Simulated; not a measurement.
# Mn2VAs2, a composed functional: a self-consistent calculation at fixed positions

Program: an electronic-structure code (development build), plane waves with its own PAW datasets. The cell is a crystal's, with a point defect. It was generated, and needn't be a real material.

## Input

Lengths are in Å, energies in eV and positions fractional. Keys for the starting density, mixing and convergence are left out.

```yaml
crystal:
  lattice:
    - [3.737842, 0.040147, -0.027377]
    - [0.040147, 3.799127, 0.013207]
    - [-0.047686, 0.023004, 6.473682]
  atoms:
    - { symbol: Mn, position: [0.99741, 0.525172, 0.335448] }
    - { symbol: Mn, position: [0.523613, 0.976894, 0.646799] }
    - { symbol: V, position: [0.483021, 0.499208, 0.011128] }
    - { symbol: As, position: [0.964747, 0.492028, 0.720724] }
    - { symbol: As, position: [0.54552, 0.994329, 0.259245] }
kpoints:
  mp_grid: { grid: [5, 5, 3], shift: [0.0, 0.5, 0.0] }
magnetization:
  spin_polarized: false
scf:
  occupations: { method: fermi_dirac }
  lower_state_search: "off"
hamiltonian:
  pseudopotentials: { kind: paw }
  xc:
    exchange: { pbe: { weight: 1.0, kappa: 0.767, mu: 0.1663 } }
    correlation: { pbe: { weight: 1.0, beta: 0.0832 } }
basis:
  ecutwfc: 420
```

## Result

- Free energy: -20295.2532 eV per cell, -4059.0506 eV per atom (its zero depends on the PAW datasets)
- Energy extrapolated to zero smearing: -20295.0727 eV per cell
- Valence electrons: 73
- k-points at the start of the run: 38
- Spin: not polarised

Electrons near each atom are the smooth valence density's integral over a sphere (radii in Å: Mn 1.40, V 1.40, As 1.40). The spheres may overlap, only waves up to 11 Å⁻¹ are summed, and the values aren't ionic charges.

| Atom | Electrons |
|---|---|
| Mn 1 | 14.29 |
| Mn 2 | 14.23 |
| V 3 | 11.99 |
| As 4 | 14.13 |
| As 5 | 14.22 |

Long-wave Fourier components of the smooth valence density, as its integral over the cell times exp(-iG·r), in electrons:

| h k l | d, Å | Re | Im |
|---|---|---|---|
| 0 0 1 | 6.473 | -6.94 | -1.88 |
| 0 1 0 | 3.798 | -9.54 | 3.38 |
| 1 0 0 | 3.737 | -9.11 | 6.67 |
| 0 1 1 | 3.287 | -7.32 | -4.26 |
| 0 1 -1 | 3.266 | -9.52 | 0.61 |
| 1 0 -1 | 3.257 | -8.49 | -5.51 |
| 0 0 2 | 3.236 | -19.7 | -4.72 |
| 1 0 1 | 3.216 | -9.44 | 0.28 |
| 1 1 0 | 2.693 | -29.6 | 2.05 |
| 1 -1 0 | 2.636 | -28.6 | 3.19 |
| 1 1 -1 | 2.491 | 13.6 | 0.23 |
| 1 1 1 | 2.481 | 24.7 | 0.58 |
| 0 1 2 | 2.472 | -5.74 | -12.3 |
| 1 0 -2 | 2.465 | -9.79 | -18.9 |

This state isn't known to be the ground state.
